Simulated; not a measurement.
# Ga2Se4Mg, PBE: a self-consistent calculation at fixed positions

Program: an electronic-structure code (development build), plane waves with its own PAW datasets. The cell is a known structure type with other elements put in, at an estimated volume. It was generated, and needn't be a real material.

## Input

Lengths are in Å, energies in eV and positions fractional. Keys for the starting density, mixing and convergence are left out.

```yaml
crystal:
  lattice:
    - [0.0, 5.659507, 0.0]
    - [5.659507, 0.0, 0.0]
    - [2.829754, 2.829754, -5.337663]
  atoms:
    - { symbol: Ga, position: [0.75, 0.25, 0.5] }
    - { symbol: Se, position: [0.375, 0.375, 0.75] }
    - { symbol: Se, position: [0.625, 0.125, 0.25] }
    - { symbol: Se, position: [0.875, 0.875, 0.75] }
    - { symbol: Se, position: [0.125, 0.625, 0.25] }
    - { symbol: Ga, position: [0.5, 0.5, 0.0] }
    - { symbol: Mg, position: [0.0, 0.0, 0.0] }
kpoints:
  mp_grid: { grid: [4, 4, 4], shift: [0.0, 0.0, 0.0] }
magnetization:
  spin_polarized: false
scf:
  occupations: { method: tetrahedron }
  lower_state_search: "off"
hamiltonian:
  pseudopotentials: { kind: paw }
  xc: pbe
basis:
  ecutwfc: 420
```

## Result

- Free energy: -31371.0854 eV per cell, -4481.5836 eV per atom (its zero depends on the PAW datasets)
- Valence electrons: 100
- k-points at the start of the run: 14
- Spin: not polarised

Electrons near each atom are the smooth valence density's integral over a sphere (radii in Å: Ga 1.40, Se 1.40, Mg 1.40). The spheres may overlap, only waves up to 11 Å⁻¹ are summed, and the values aren't ionic charges.

| Atom | Electrons |
|---|---|
| Ga 1 | 12.18 |
| Se 2 | 15.15 |
| Se 3 | 15.15 |
| Se 4 | 15.15 |
| Se 5 | 15.15 |
| Ga 6 | 12.16 |
| Mg 7 | 9.39 |

Long-wave Fourier components of the smooth valence density, as the integral over the cell of the density times exp(-iG·r), in electrons:

| h k l | d, Å | Re | Im |
|---|---|---|---|
| 0 0 1 | 5.338 | 8.60 | 0.00 |
| 0 1 0 | 5.000 | -2.56 | -11.0 |
| 0 1 1 | 5.000 | -2.56 | 11.0 |
| 1 0 0 | 5.000 | -2.56 | 11.0 |
| 1 0 1 | 5.000 | -2.56 | -11.0 |
| 1 1 1 | 4.002 | 7.77 | 0.00 |
| 1 -1 0 | 4.002 | 7.77 | 0.00 |
| 1 1 0 | 3.202 | 26.0 | 45.5 |
| 1 -1 1 | 3.202 | 26.0 | 45.5 |
| 1 -1 -1 | 3.202 | 26.0 | -45.5 |
| 1 1 2 | 3.202 | 26.0 | -45.5 |
| 0 1 2 | 3.013 | -1.86 | -8.89 |
| 0 1 -1 | 3.013 | -1.86 | 8.89 |
| 1 0 2 | 3.013 | -1.86 | 8.89 |

This state isn't known to be the ground state.
